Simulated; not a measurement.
# C6Li2I2, a composed functional: a self-consistent calculation at fixed positions

Program: an electronic-structure code (development build), plane waves with its own PAW datasets. The cell is a known structure type with other elements put in, then strained and with its atoms displaced. It was generated, and needn't be a real material.

## Input

Lengths are in Å, energies in eV and positions fractional. Keys for the starting density, mixing and convergence are left out.

```yaml
crystal:
  lattice:
    - [5.454232, -0.005044, -0.014594]
    - [-2.731484, 4.70511, 0.004666]
    - [-0.013773, -0.002867, 5.149864]
  atoms:
    - { symbol: C, position: [0.315407, 0.074102, 0.935171] }
    - { symbol: C, position: [0.232657, 0.337142, 0.412706] }
    - { symbol: C, position: [0.954777, 0.254526, 0.954461] }
    - { symbol: C, position: [0.64447, 0.911089, 0.440921] }
    - { symbol: C, position: [0.707136, 0.642227, 0.92405] }
    - { symbol: C, position: [0.099485, 0.7495, 0.461999] }
    - { symbol: Li, position: [0.978779, 0.933969, 0.646412] }
    - { symbol: Li, position: [0.015863, 0.010982, 0.147099] }
    - { symbol: I, position: [0.311993, 0.661795, 0.250056] }
    - { symbol: I, position: [0.658359, 0.341446, 0.800393] }
kpoints:
  mp_grid: { grid: [4, 4, 4], shift: [0.5, 0.5, 0.0] }
magnetization:
  spin_polarized: false
scf:
  occupations: { method: fermi_dirac }
  lower_state_search: "off"
hamiltonian:
  pseudopotentials: { kind: paw }
  xc: { exchange: r2scan, correlation: pbe }
basis:
  ecutwfc: 500
```

## Result

- Free energy: -16939.6737 eV per cell, -1693.9674 eV per atom (its zero depends on the PAW datasets)
- Energy extrapolated to zero smearing: -16939.5852 eV per cell
- Valence electrons: 64
- k-points at the start of the run: 32
- Spin: not polarised

Electrons near each atom are the smooth valence density's integral over a sphere (radii in Å: C 1.06, Li 1.40, I 1.40). The spheres may overlap, only waves up to 11 Å⁻¹ are summed, and the values aren't ionic charges.

| Atom | Electrons |
|---|---|
| C 1 | 3.74 |
| C 2 | 3.72 |
| C 3 | 3.46 |
| C 4 | 3.56 |
| C 5 | 4.13 |
| C 6 | 3.77 |
| Li 7 | 4.01 |
| Li 8 | 4.10 |
| I 9 | 16.10 |
| I 10 | 16.18 |

Long-wave Fourier components of the smooth valence density, as its integral over the cell times exp(-iG·r), in electrons:

| h k l | d, Å | Re | Im |
|---|---|---|---|
| 0 0 1 | 5.150 | 4.27 | -0.56 |
| 1 -1 0 | 4.722 | -5.79 | -1.04 |
| 1 0 0 | 4.714 | -5.47 | -2.56 |
| 0 1 0 | 4.703 | -7.65 | 1.09 |
| 1 -1 -1 | 3.487 | -20.9 | -8.04 |
| 1 0 -1 | 3.486 | 19.0 | 6.89 |
| 0 1 -1 | 3.474 | -19.6 | -7.08 |
| 1 -1 1 | 3.473 | 21.4 | -3.06 |
| 0 1 1 | 3.471 | 15.5 | -7.12 |
| 1 0 1 | 3.468 | -22.8 | 3.56 |
| 2 -1 0 | 2.727 | 16.7 | 4.01 |
| 1 -2 0 | 2.720 | 15.8 | 1.25 |
| 1 1 0 | 2.716 | 16.5 | 0.40 |
| 0 0 2 | 2.575 | -8.49 | 9.58 |

This state isn't known to be the ground state.
